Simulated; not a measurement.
# I2Na2O4H8, r2SCAN: a self-consistent calculation at fixed positions

Program: an electronic-structure code (development build), plane waves with its own PAW datasets. The cell is strained, with displaced atoms. It was generated, and needn't be a real material.

## Input

Lengths are in Å, energies in eV and positions fractional. Keys for the starting density, mixing and convergence are left out.

```yaml
crystal:
  lattice:
    - [5.886865, -0.01102, -0.003853]
    - [-2.942488, 6.367356, -0.016342]
    - [-1.024574, -3.065662, 6.272708]
  atoms:
    - { symbol: I, position: [0.130725, 0.87514, 0.220287] }
    - { symbol: I, position: [0.858469, 0.123875, 0.774364] }
    - { symbol: Na, position: [0.820496, 0.641423, 0.481967] }
    - { symbol: Na, position: [0.18028, 0.349267, 0.519181] }
    - { symbol: O, position: [0.392335, 0.520194, 0.285813] }
    - { symbol: O, position: [0.622272, 0.487139, 0.713909] }
    - { symbol: O, position: [0.216605, 0.721123, 0.71106] }
    - { symbol: O, position: [0.780139, 0.282448, 0.285315] }
    - { symbol: H, position: [0.380516, 0.848461, 0.734312] }
    - { symbol: H, position: [0.613163, 0.152605, 0.265541] }
    - { symbol: H, position: [0.205706, 0.742255, 0.845605] }
    - { symbol: H, position: [0.795026, 0.2602, 0.144852] }
    - { symbol: H, position: [0.279701, 0.384931, 0.155968] }
    - { symbol: H, position: [0.731096, 0.627381, 0.849541] }
    - { symbol: H, position: [0.352047, 0.631187, 0.283476] }
    - { symbol: H, position: [0.650506, 0.364849, 0.713172] }
kpoints:
  mp_grid: { grid: [4, 3, 3], shift: [0.5, 0.0, 0.5] }
magnetization:
  spin_polarized: false
scf:
  occupations: { method: gaussian, width: 0.0728 }
  lower_state_search: "off"
hamiltonian:
  pseudopotentials: { kind: paw }
  xc: r2scan
basis:
  ecutwfc: 500
```

## Result

- Free energy: -20442.9971 eV per cell, -1277.6873 eV per atom (its zero depends on the PAW datasets)
- Energy extrapolated to zero smearing: -20442.9971 eV per cell
- Valence electrons: 84
- k-points at the start of the run: 18
- Spin: not polarised

Electrons near each atom are the smooth valence density's integral over a sphere (radii in Å: I 1.40, Na 1.40, O 0.95, H 0.66). The spheres may overlap, only waves up to 11 Å⁻¹ are summed, and the values aren't ionic charges.

| Atom | Electrons |
|---|---|
| I 1 | 15.16 |
| I 2 | 15.16 |
| Na 3 | 8.36 |
| Na 4 | 8.31 |
| O 5 | 6.11 |
| O 6 | 6.05 |
| O 7 | 6.09 |
| O 8 | 6.03 |
| H 9 | 1.12 |
| H 10 | 1.05 |
| H 11 | 1.16 |
| H 12 | 1.03 |
| H 13 | 1.11 |
| H 14 | 1.02 |
| H 15 | 1.22 |
| H 16 | 1.13 |

Long-wave Fourier components of the smooth valence density, as its integral over the cell times exp(-iG·r), in electrons:

| h k l | d, Å | Re | Im |
|---|---|---|---|
| 0 0 1 | 6.263 | -15.0 | 0.11 |
| 0 1 0 | 5.707 | -3.83 | 0.10 |
| 0 1 -1 | 5.637 | 5.83 | 0.15 |
| 1 -1 0 | 5.337 | -0.19 | -0.74 |
| 1 0 0 | 5.031 | 17.1 | 1.01 |
| 1 0 -1 | 4.782 | 13.7 | -0.05 |
| 1 -1 1 | 4.184 | -23.4 | -1.03 |
| 1 -1 -1 | 3.951 | 10.5 | 0.80 |
| 0 1 1 | 3.515 | 20.7 | 0.61 |
| 0 1 -2 | 3.466 | -17.5 | 0.19 |
| 1 1 -1 | 3.433 | 12.1 | 1.04 |
| 1 0 1 | 3.405 | -14.2 | -0.19 |
| 1 -2 1 | 3.344 | -22.5 | -2.16 |
| 1 -2 0 | 3.295 | -34.8 | 0.35 |

This state isn't known to be the ground state.
